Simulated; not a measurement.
# CdF, a composed functional: a self-consistent calculation at fixed positions

Program: an electronic-structure code (development build), plane waves with its own PAW datasets. The cell is a known structure type with other elements put in, then strained and with its atoms displaced. It was generated, and needn't be a real material.

## Input

Lengths are in Å, energies in eV and positions fractional. Keys for the starting density, mixing and convergence are left out.

```yaml
crystal:
  lattice:
    - [-0.001714, 2.762939, 2.756003]
    - [2.76208, 0.001414, 2.752875]
    - [2.764738, 2.762468, -0.001243]
  atoms:
    - { symbol: Cd, position: [0.004189, 0.008344, 0.952381] }
    - { symbol: F, position: [0.528506, 0.533568, 0.463967] }
kpoints:
  mp_grid: { grid: [3, 3, 3], shift: [0, 0, 0] }
magnetization:
  spin_polarized: false
scf:
  occupations: { method: fermi_dirac }
hamiltonian:
  pseudopotentials: { kind: paw }
  xc: { exchange: pbe, correlation: pbe, exx: { coeff: 0.129 } }
basis:
  ecutwfc: 420
```

## Result

The hybrid ran on the mesh above. Its free energy and density were then corrected to a 6×6×6 mesh, by adding the change that a PBE run showed between the two meshes.

- Free energy: -9063.7264 eV per cell, -4531.8632 eV per atom (its zero depends on the PAW datasets)
- Valence electrons: 27
- k-points at the start of the run: 14
- Spin: not polarised

Electrons near each atom are the smooth valence density's integral over a sphere (radii in Å: Cd 1.40, F 0.96). The spheres may overlap, only waves up to 11 Å⁻¹ are summed, and the values aren't ionic charges.

| Atom | Electrons |
|---|---|
| Cd 1 | 18.37 |
| F 2 | 6.61 |

Long-wave Fourier components of the smooth valence density, as its integral over the cell times exp(-iG·r), in electrons:

| h k l | d, Å | Re | Im |
|---|---|---|---|
| 1 0 0 | 3.189 | 8.35 | 0.64 |
| 0 0 1 | 3.189 | 7.79 | 2.83 |
| 1 1 1 | 3.187 | 8.01 | 3.97 |
| 0 1 0 | 3.185 | 8.37 | 0.46 |
| 0 1 1 | 2.764 | 17.6 | 3.18 |
| 1 0 1 | 2.762 | 17.5 | 3.67 |
| 1 1 0 | 2.755 | 17.5 | -2.99 |
| 1 1 2 | 1.954 | 11.7 | 4.75 |
| 1 -1 0 | 1.954 | 12.9 | 0.36 |
| 1 0 -1 | 1.953 | 12.1 | -4.42 |
| 2 1 1 | 1.951 | 12.5 | 0.46 |
| 0 1 -1 | 1.950 | 12.0 | -4.74 |
| 1 2 1 | 1.950 | 12.5 | 0.11 |
| 0 1 2 | 1.667 | 3.15 | 3.00 |

This state isn't known to be the ground state.
